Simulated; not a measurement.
# Ge2Au2Ca, r2SCAN: a self-consistent calculation at fixed positions

Program: an electronic-structure code (development build), plane waves with its own PAW datasets. The cell is a crystal's, with a point defect. It was generated, and needn't be a real material.

## Input

Lengths are in Å, energies in eV and positions fractional. Keys for the starting density, mixing and convergence are left out.

```yaml
crystal:
  lattice:
    - [4.311297, 0.016649, -0.003898]
    - [-2.14123, 3.753935, 0.015683]
    - [-0.007227, 0.029401, 8.054471]
  atoms:
    - { symbol: Ge, position: [0.24851, 0.704419, 0.757137] }
    - { symbol: Ge, position: [0.560047, 0.285332, 0.240036] }
    - { symbol: Au, position: [0.277698, 0.662441, 0.235632] }
    - { symbol: Au, position: [0.742316, 0.392765, 0.748169] }
    - { symbol: Ca, position: [0.029261, 0.022864, 0.011949] }
kpoints:
  mp_grid: { grid: [5, 5, 3], shift: [0.5, 0.0, 0.5] }
magnetization:
  spin_polarized: false
scf:
  occupations: { method: fermi_dirac }
  lower_state_search: "off"
hamiltonian:
  pseudopotentials: { kind: paw }
  xc: r2scan
basis:
  ecutwfc: 500
```

## Result

- Free energy: -36751.6332 eV per cell, -7350.3266 eV per atom (its zero depends on the PAW datasets)
- Energy extrapolated to zero smearing: -36751.5733 eV per cell
- Valence electrons: 76
- k-points at the start of the run: 38
- Spin: not polarised

Electrons near each atom are the smooth valence density's integral over a sphere (radii in Å: Ge 1.40, Au 1.40, Ca 1.40). The spheres may overlap, only waves up to 11 Å⁻¹ are summed, and the values aren't ionic charges.

| Atom | Electrons |
|---|---|
| Ge 1 | 14.02 |
| Ge 2 | 13.08 |
| Au 3 | 18.03 |
| Au 4 | 18.37 |
| Ca 5 | 8.49 |

Long-wave Fourier components of the smooth valence density, as its integral over the cell times exp(-iG·r), in electrons:

| h k l | d, Å | Re | Im |
|---|---|---|---|
| 0 0 1 | 8.054 | 11.7 | -0.62 |
| 0 0 2 | 4.027 | -43.7 | -4.36 |
| 0 1 0 | 3.762 | -16.9 | 2.10 |
| 1 0 0 | 3.753 | -6.37 | -7.79 |
| 1 -1 0 | 3.728 | -23.8 | -9.97 |
| 0 1 1 | 3.418 | 4.33 | -4.50 |
| 1 0 1 | 3.405 | -6.54 | 8.20 |
| 1 0 -1 | 3.399 | 16.8 | -13.6 |
| 0 1 -1 | 3.399 | 6.16 | 4.53 |
| 1 -1 -1 | 3.390 | -1.33 | 6.81 |
| 1 -1 1 | 3.377 | 10.6 | -6.63 |
| 0 1 2 | 2.759 | 23.1 | -2.52 |
| 1 0 2 | 2.748 | 15.0 | 5.17 |
| 1 -1 -2 | 2.743 | 29.7 | 7.78 |

This state isn't known to be the ground state.
